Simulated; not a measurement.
# F6KVCs2, LDA +U: a self-consistent calculation at fixed positions

Program: an electronic-structure code (development build), plane waves with its own PAW datasets. The cell is strained, with displaced atoms. It was generated, and needn't be a real material.

## Input

Lengths are in Å, energies in eV and positions fractional. Keys for the starting density, mixing and convergence are left out.

```yaml
crystal:
  lattice:
    - [-0.104571, 4.711865, 4.420794]
    - [4.246317, 0.019101, 4.297122]
    - [4.106374, 4.44825, 0.159044]
  atoms:
    - { symbol: F, position: [0.779144, 0.223269, 0.224391] }
    - { symbol: F, position: [0.213489, 0.787832, 0.215249] }
    - { symbol: F, position: [0.210113, 0.774053, 0.785998] }
    - { symbol: F, position: [0.790247, 0.214735, 0.788888] }
    - { symbol: F, position: [0.200644, 0.225394, 0.790989] }
    - { symbol: F, position: [0.77903, 0.785365, 0.205986] }
    - { symbol: K, position: [0.499805, 0.493557, 0.504365] }
    - { symbol: V, position: [0.980725, 0.011304, 0.004339] }
    - { symbol: Cs, position: [0.250309, 0.238633, 0.259849] }
    - { symbol: Cs, position: [0.737929, 0.76086, 0.748547] }
kpoints:
  mp_grid: { grid: [4, 4, 4], shift: [0.5, 0.0, 0.5] }
magnetization:
  spin_polarized: true
scf:
  occupations: { method: cold, width: 0.1482 }
hamiltonian:
  pseudopotentials: { kind: paw }
  xc: lda
  hubbard:
    projectors: all-electron-ortho-atomic
    sites: [{ species: V, l: d, u_eff: 4.58 }, { species: F, l: p, u_eff: 0.0 }]
    v: [{ species: [V, F], l: [d, p], v: 1.33, r_cut: 2.191 }]
total_charge: 2
basis:
  ecutwfc: 420
```

## Result

- Free energy: -20151.7047 eV per cell, -2015.1705 eV per atom (its zero depends on the PAW datasets)
- Energy extrapolated to zero smearing: -20151.7047 eV per cell
- Valence electrons: 80
- k-points at the start of the run: 32
- Spin: collinear, with every site's spin moment under 0.01 μB

Electrons near each atom are the smooth valence density's integral over a sphere (radii in Å: F 0.96, K 1.40, V 1.40, Cs 1.40). The spheres may overlap, only waves up to 11 Å⁻¹ are summed, and the values aren't ionic charges.

| Atom | Electrons |
|---|---|
| F 1 | 6.64 |
| F 2 | 6.58 |
| F 3 | 6.61 |
| F 4 | 6.62 |
| F 5 | 6.62 |
| F 6 | 6.63 |
| K 7 | 7.91 |
| V 8 | 13.28 |
| Cs 9 | 6.62 |
| Cs 10 | 6.62 |

Long-wave Fourier components of the smooth valence density, as its integral over the cell times exp(-iG·r), in electrons:

| h k l | d, Å | Re | Im |
|---|---|---|---|
| 1 0 0 | 5.203 | 11.9 | 1.38 |
| 1 1 1 | 5.048 | 10.4 | 0.11 |
| 0 1 0 | 5.023 | 11.5 | -1.02 |
| 0 0 1 | 4.814 | 11.7 | -0.17 |
| 1 0 1 | 4.558 | 19.8 | 1.85 |
| 1 1 0 | 4.273 | 19.6 | 0.30 |
| 0 1 1 | 4.224 | 19.1 | -0.88 |
| 2 1 1 | 3.222 | 11.5 | 1.47 |
| 1 -1 0 | 3.188 | 10.9 | 2.45 |
| 0 1 -1 | 3.022 | 10.5 | 0.98 |
| 1 2 1 | 3.020 | 9.39 | -0.71 |
| 1 1 2 | 3.015 | 9.95 | 1.02 |
| 1 0 -1 | 2.987 | 10.3 | 0.53 |
| 2 0 1 | 2.806 | 1.18 | 2.46 |

This state isn't known to be the ground state.
